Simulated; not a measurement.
# Bi4Fe4O12, PBE +U: a self-consistent calculation at fixed positions

Program: an electronic-structure code (development build), plane waves with its own PAW datasets. The cell matches entry 2102911 of the Crystallography Open Database, at 1.029 times its volume per atom.

## Input

Lengths are in Å, energies in eV and positions fractional. Keys for the starting density, mixing and convergence are left out.

```yaml
crystal:
  lattice:
    - [0.0, 3.2579627, 9.36106275]
    - [-2.82148474, -1.62899145, 9.36106275]
    - [2.82148474, -1.62899145, 9.36106275]
  atoms:
    - { symbol: Bi, position: [0.0, 0.0, 0.0] }
    - { symbol: Bi, position: [0.5, 0.5, 0.5] }
    - { symbol: Bi, position: [0.25, 0.25, 0.25] }
    - { symbol: Bi, position: [0.75, 0.75, 0.75] }
    - { symbol: Fe, position: [0.11042, 0.11042, 0.11042], spin: 4.0 }
    - { symbol: Fe, position: [0.61042, 0.61042, 0.61042], spin: 4.0 }
    - { symbol: Fe, position: [0.36042, 0.36042, 0.36042], spin: -4.0 }
    - { symbol: Fe, position: [0.86042, 0.86042, 0.86042], spin: -4.0 }
    - { symbol: O, position: [0.493895, 0.028995, 0.906295] }
    - { symbol: O, position: [0.993895, 0.528995, 0.406295] }
    - { symbol: O, position: [0.406295, 0.993895, 0.528995] }
    - { symbol: O, position: [0.906295, 0.493895, 0.028995] }
    - { symbol: O, position: [0.028995, 0.906295, 0.493895] }
    - { symbol: O, position: [0.528995, 0.406295, 0.993895] }
    - { symbol: O, position: [0.278995, 0.743895, 0.156295] }
    - { symbol: O, position: [0.778995, 0.243895, 0.656295] }
    - { symbol: O, position: [0.243895, 0.656295, 0.778995] }
    - { symbol: O, position: [0.743895, 0.156295, 0.278995] }
    - { symbol: O, position: [0.156295, 0.278995, 0.743895] }
    - { symbol: O, position: [0.656295, 0.778995, 0.243895] }
kpoints:
  mp_grid: { grid: [4, 4, 4], shift: [0.0, 0.0, 0.0] }
magnetization:
  spin_polarized: true
scf:
  occupations: { method: fermi_dirac, width: 0.0153 }
hamiltonian:
  pseudopotentials: { kind: paw }
  xc: pbe
  hubbard:
    projectors: all-electron-ortho-atomic
    sites: [{ species: Fe, l: d, u: 2.18, j: 0.98 }]
basis:
  ecutwfc: 420
```

## Result

- Free energy: -74309.8107 eV per cell, -3715.4905 eV per atom (its zero depends on the PAW datasets)
- Energy extrapolated to zero smearing: -74309.8107 eV per cell
- Valence electrons: 196
- k-points at the start of the run: 14
- Spin: collinear
- Total spin moment of the cell: about 0.0 μB

Electrons near each atom are the smooth valence density's integral over a sphere (radii in Å: Bi 1.40, Fe 1.40, O 0.95). The spheres may overlap, only waves up to 11 Å⁻¹ are summed, and the values aren't ionic charges. The spin moments are the program's own, from other spheres that don't overlap.

| Atom | Electrons | Spin moment, μB |
|---|---|---|
| Bi 1 | 12.61 | 0.00 |
| Bi 2 | 12.61 | 0.00 |
| Bi 3 | 12.61 | 0.00 |
| Bi 4 | 12.61 | 0.00 |
| Fe 5 | 15.74 | 3.63 |
| Fe 6 | 15.74 | 3.63 |
| Fe 7 | 15.74 | -3.63 |
| Fe 8 | 15.74 | -3.63 |
| O 9 | 5.65 | 0.06 |
| O 10 | 5.65 | 0.06 |
| O 11 | 5.65 | 0.06 |
| O 12 | 5.65 | 0.06 |
| O 13 | 5.65 | 0.06 |
| O 14 | 5.65 | 0.06 |
| O 15 | 5.65 | -0.06 |
| O 16 | 5.65 | -0.06 |
| O 17 | 5.65 | -0.06 |
| O 18 | 5.65 | -0.06 |
| O 19 | 5.65 | -0.06 |
| O 20 | 5.65 | -0.06 |

Long-wave Fourier components of the smooth valence density, as its integral over the cell times exp(-iG·r), in electrons:

| h k l | d, Å | Re | Im |
|---|---|---|---|
| 1 2 1 | 4.011 | -20.0 | -31.7 |
| 1 1 2 | 4.011 | -20.0 | -31.7 |
| 2 1 1 | 4.011 | -20.0 | -31.7 |
| 3 3 2 | 2.851 | 53.0 | 17.0 |
| 2 3 3 | 2.851 | 53.0 | 17.0 |
| 3 2 3 | 2.851 | 53.0 | 17.0 |
| 0 1 -1 | 2.821 | 53.4 | 0.00 |
| 1 0 -1 | 2.821 | 53.4 | 0.00 |
| 1 -1 0 | 2.821 | 53.4 | 0.00 |
| 2 3 1 | 2.416 | 17.0 | -13.6 |
| 1 3 2 | 2.416 | -17.0 | 13.6 |
| 2 1 3 | 2.416 | -17.0 | 13.6 |
| 1 2 3 | 2.416 | 17.0 | -13.6 |
| 3 1 2 | 2.416 | 17.0 | -13.6 |

This state isn't known to be the ground state.
